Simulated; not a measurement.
# Pb2Pd4Gd4, BLYP: a self-consistent calculation at fixed positions

Program: an electronic-structure code (development build), plane waves with its own PAW datasets. The cell matches entry 1532874 of the Crystallography Open Database, at 0.963 times its volume per atom.

## Input

Lengths are in Å, energies in eV and positions fractional. Keys for the starting density, mixing and convergence are left out.

```yaml
crystal:
  lattice:
    - [7.68476474, 0.0, 0.0]
    - [0.0, 7.68476474, 0.0]
    - [0.0, 0.0, 3.67378537]
  atoms:
    - { symbol: Pb, position: [0.0, 0.0, 0.0] }
    - { symbol: Pb, position: [0.5, 0.5, 0.0] }
    - { symbol: Pd, position: [0.3762, 0.8762, 0.0] }
    - { symbol: Pd, position: [0.1238, 0.3762, 0.0] }
    - { symbol: Pd, position: [0.6238, 0.1238, 0.0] }
    - { symbol: Pd, position: [0.8762, 0.6238, 0.0] }
    - { symbol: Gd, position: [0.1746, 0.6746, 0.5] }
    - { symbol: Gd, position: [0.3254, 0.1746, 0.5] }
    - { symbol: Gd, position: [0.8254, 0.3254, 0.5] }
    - { symbol: Gd, position: [0.6746, 0.8254, 0.5] }
kpoints:
  mp_grid: { grid: [3, 3, 5], shift: [0.5, 0.5, 0.5] }
magnetization:
  spin_polarized: false
scf:
  occupations: { method: fermi_dirac }
  lower_state_search: "off"
hamiltonian:
  pseudopotentials: { kind: paw }
  xc: blyp
basis:
  ecutwfc: 420
```

## Result

- Free energy: -89213.8629 eV per cell, -8921.3863 eV per atom (its zero depends on the PAW datasets)
- Energy extrapolated to zero smearing: -89212.6903 eV per cell
- Valence electrons: 172
- k-points at the start of the run: 9
- Spin: not polarised

Electrons near each atom are the smooth valence density's integral over a sphere (radii in Å: Pb 1.40, Pd 1.40, Gd 1.40). The spheres may overlap, only waves up to 11 Å⁻¹ are summed, and the values aren't ionic charges.

| Atom | Electrons |
|---|---|
| Pb 1 | 12.18 |
| Pb 2 | 12.18 |
| Pd 3 | 17.46 |
| Pd 4 | 17.46 |
| Pd 5 | 17.46 |
| Pd 6 | 17.46 |
| Gd 7 | 15.97 |
| Gd 8 | 15.97 |
| Gd 9 | 15.97 |
| Gd 10 | 15.97 |

Long-wave Fourier components of the smooth valence density, as the integral over the cell of the density times exp(-iG·r), in electrons:

| h k l | d, Å | Re | Im |
|---|---|---|---|
| 1 1 0 | 5.434 | -21.6 | 0.00 |
| 1 -1 0 | 5.434 | -21.6 | 0.00 |
| 0 2 0 | 3.842 | -9.92 | 0.00 |
| 2 0 0 | 3.842 | -9.92 | 0.00 |
| 0 0 1 | 3.674 | 22.7 | 0.00 |
| 1 2 0 | 3.437 | 2.28 | 0.00 |
| 1 -2 0 | 3.437 | -2.28 | 0.00 |
| 2 1 0 | 3.437 | -2.28 | 0.00 |
| 2 -1 0 | 3.437 | 2.28 | 0.00 |
| 1 1 1 | 3.043 | 0.14 | 0.00 |
| 1 1 -1 | 3.043 | 0.14 | 0.00 |
| 1 -1 1 | 3.043 | 0.14 | 0.00 |
| 1 -1 -1 | 3.043 | 0.14 | 0.00 |
| 2 2 0 | 2.717 | 26.6 | 0.00 |

A later search on this cell and these settings reached a state 34 meV per atom lower, so the state above isn't the ground state. Spin polarisation was switched off, and a magnetic state may lie much lower.
